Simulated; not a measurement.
# CeB6, r2SCAN +U: a self-consistent calculation at fixed positions

Program: an electronic-structure code (development build), plane waves with its own PAW datasets. The cell matches entry 2103135 of the Crystallography Open Database, at 1.012 times its volume per atom.

## Input

Lengths are in Å, energies in eV and positions fractional. Keys for the starting density, mixing and convergence are left out.

```yaml
crystal:
  lattice:
    - [4.15506465, 0.0, 0.0]
    - [0.0, 4.15506465, 0.0]
    - [0.0, 0.0, 4.15506465]
  atoms:
    - { symbol: Ce, position: [0.5, 0.5, 0.5] }
    - { symbol: B, position: [0.0, 0.0, 0.2963] }
    - { symbol: B, position: [0.0, 0.0, 0.7037] }
    - { symbol: B, position: [0.2963, 0.0, 0.0] }
    - { symbol: B, position: [0.7037, 0.0, 0.0] }
    - { symbol: B, position: [0.0, 0.2963, 0.0] }
    - { symbol: B, position: [0.0, 0.7037, 0.0] }
kpoints:
  mp_grid: { grid: [4, 4, 4], shift: [0.0, 0.0, 0.0] }
magnetization:
  spin_polarized: true
scf:
  occupations: { method: fermi_dirac }
hamiltonian:
  pseudopotentials: { kind: paw }
  xc: r2scan
  hubbard:
    projectors: all-electron-ortho-atomic
    sites: [{ species: Ce, l: f, u_eff: 6.4 }]
basis:
  ecutwfc: 500
```

## Result

- Free energy: -7532.4714 eV per cell, -1076.0673 eV per atom (its zero depends on the PAW datasets)
- Energy extrapolated to zero smearing: -7532.4484 eV per cell
- Valence electrons: 30
- k-points at the start of the run: 36 (the crystal's symmetry wasn't imposed)
- Spin: collinear
- Total spin moment of the cell: about 1.1 μB

Electrons near each atom are the smooth valence density's integral over a sphere (radii in Å: Ce 1.40, B 1.15). The spheres may overlap, only waves up to 11 Å⁻¹ are summed, and the values aren't ionic charges. The spin moments are the program's own, from other spheres that don't overlap.

| Atom | Electrons | Spin moment, μB |
|---|---|---|
| Ce 1 | 9.23 | 1.02 |
| B 2 | 3.63 | 0.00 |
| B 3 | 3.63 | 0.00 |
| B 4 | 3.63 | 0.00 |
| B 5 | 3.63 | 0.00 |
| B 6 | 3.63 | 0.00 |
| B 7 | 3.63 | 0.00 |

Eigenvalues of the Hubbard occupation matrices (spin up; spin down):

- Ce 1 4f: 0.01 0.01 0.01 0.01 0.01 0.01 1.00; 0.00 0.01 0.01 0.01 0.01 0.01 0.01

Long-wave Fourier components of the smooth valence density, as its integral over the cell times exp(-iG·r), in electrons:

| h k l | d, Å | Re | Im |
|---|---|---|---|
| 0 0 1 | 4.155 | 0.09 | 0.00 |
| 0 1 0 | 4.155 | 0.09 | 0.00 |
| 1 0 0 | 4.155 | 0.09 | 0.00 |
| 0 1 1 | 2.938 | 5.52 | 0.00 |
| 0 1 -1 | 2.938 | 5.52 | 0.00 |
| 1 0 1 | 2.938 | 5.52 | 0.00 |
| 1 0 -1 | 2.938 | 5.52 | 0.00 |
| 1 1 0 | 2.938 | 5.52 | 0.00 |
| 1 -1 0 | 2.938 | 5.52 | 0.00 |
| 1 1 1 | 2.399 | -4.54 | 0.00 |
| 1 1 -1 | 2.399 | -4.52 | 0.00 |
| 1 -1 1 | 2.399 | -4.52 | 0.00 |
| 1 -1 -1 | 2.399 | -4.52 | 0.00 |
| 0 0 2 | 2.078 | 3.27 | 0.00 |

This state isn't known to be the ground state. An open f shell has many self-consistent states, and a run often ends in a higher one.
